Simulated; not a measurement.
# Li4Fe2Si2O8, PBE: a self-consistent calculation at fixed positions

Program: an electronic-structure code (development build), plane waves with its own PAW datasets. The cell is disordered. It was generated, and needn't be a real material.

## Input

Lengths are in Å, energies in eV and positions fractional. Keys for the starting density, mixing and convergence are left out.

```yaml
crystal:
  lattice:
    - [5.357009, 0.52551, 0.965425]
    - [-0.574328, 5.255849, -1.526744]
    - [0.026743, 0.287316, 6.235516]
  atoms:
    - { symbol: Li, position: [0.645904, 0.818297, 0.604265] }
    - { symbol: Li, position: [0.486183, 0.413647, 0.361971] }
    - { symbol: Li, position: [0.166955, 0.381815, 0.809703] }
    - { symbol: Li, position: [0.369658, 0.936869, 0.340476] }
    - { symbol: Fe, position: [0.199586, 0.908981, 0.848483] }
    - { symbol: Fe, position: [0.723359, 0.020269, 0.015306] }
    - { symbol: Si, position: [0.653619, 0.386155, 0.814704] }
    - { symbol: Si, position: [0.051279, 0.259292, 0.327399] }
    - { symbol: O, position: [0.019173, 0.985098, 0.577377] }
    - { symbol: O, position: [0.866774, 0.412746, 0.107233] }
    - { symbol: O, position: [0.382202, 0.240827, 0.037905] }
    - { symbol: O, position: [0.894028, 0.877666, 0.294345] }
    - { symbol: O, position: [0.142846, 0.689845, 0.114829] }
    - { symbol: O, position: [0.951424, 0.621334, 0.674534] }
    - { symbol: O, position: [0.699732, 0.166691, 0.486304] }
    - { symbol: O, position: [0.670708, 0.676215, 0.156953] }
kpoints:
  mp_grid: { grid: [4, 4, 3], shift: [0.0, 0.5, 0.5] }
magnetization:
  spin_polarized: false
scf:
  occupations: { method: fermi_dirac }
  lower_state_search: "off"
hamiltonian:
  pseudopotentials: { kind: paw }
  xc: pbe
basis:
  ecutwfc: 420
```

## Result

- Free energy: -15573.3166 eV per cell, -973.3323 eV per atom (its zero depends on the PAW datasets)
- Energy extrapolated to zero smearing: -15573.0694 eV per cell
- Valence electrons: 100
- k-points at the start of the run: 24
- Spin: not polarised

Electrons near each atom are the smooth valence density's integral over a sphere (radii in Å: Li 1.40, Fe 1.40, Si 1.40, O 0.95). The spheres may overlap, only waves up to 11 Å⁻¹ are summed, and the values aren't ionic charges.

| Atom | Electrons |
|---|---|
| Li 1 | 2.91 |
| Li 2 | 2.86 |
| Li 3 | 2.88 |
| Li 4 | 2.90 |
| Fe 5 | 15.25 |
| Fe 6 | 15.26 |
| Si 7 | 3.06 |
| Si 8 | 3.03 |
| O 9 | 5.43 |
| O 10 | 5.47 |
| O 11 | 5.52 |
| O 12 | 5.37 |
| O 13 | 5.39 |
| O 14 | 5.45 |
| O 15 | 5.56 |
| O 16 | 5.45 |

Long-wave Fourier components of the smooth valence density, as its integral over the cell times exp(-iG·r), in electrons:

| h k l | d, Å | Re | Im |
|---|---|---|---|
| 0 0 1 | 5.974 | 21.0 | -0.88 |
| 1 0 0 | 5.373 | 12.4 | 9.97 |
| 0 1 0 | 5.350 | 22.5 | 6.85 |
| 0 1 -1 | 4.529 | 8.58 | -4.98 |
| 1 0 1 | 4.399 | 9.81 | 4.57 |
| 1 -1 0 | 3.824 | -4.35 | -9.44 |
| 1 1 0 | 3.760 | 6.92 | 11.7 |
| 1 -1 1 | 3.747 | 3.19 | -4.02 |
| 1 0 -1 | 3.685 | -16.6 | -7.52 |
| 0 1 1 | 3.600 | 2.60 | 7.79 |
| 1 1 -1 | 3.235 | -9.05 | -1.43 |
| 1 1 1 | 3.131 | 2.63 | 8.41 |
| 0 0 2 | 2.987 | 8.67 | -5.82 |
| 0 1 -2 | 2.904 | 9.85 | -26.7 |

This state isn't known to be the ground state.
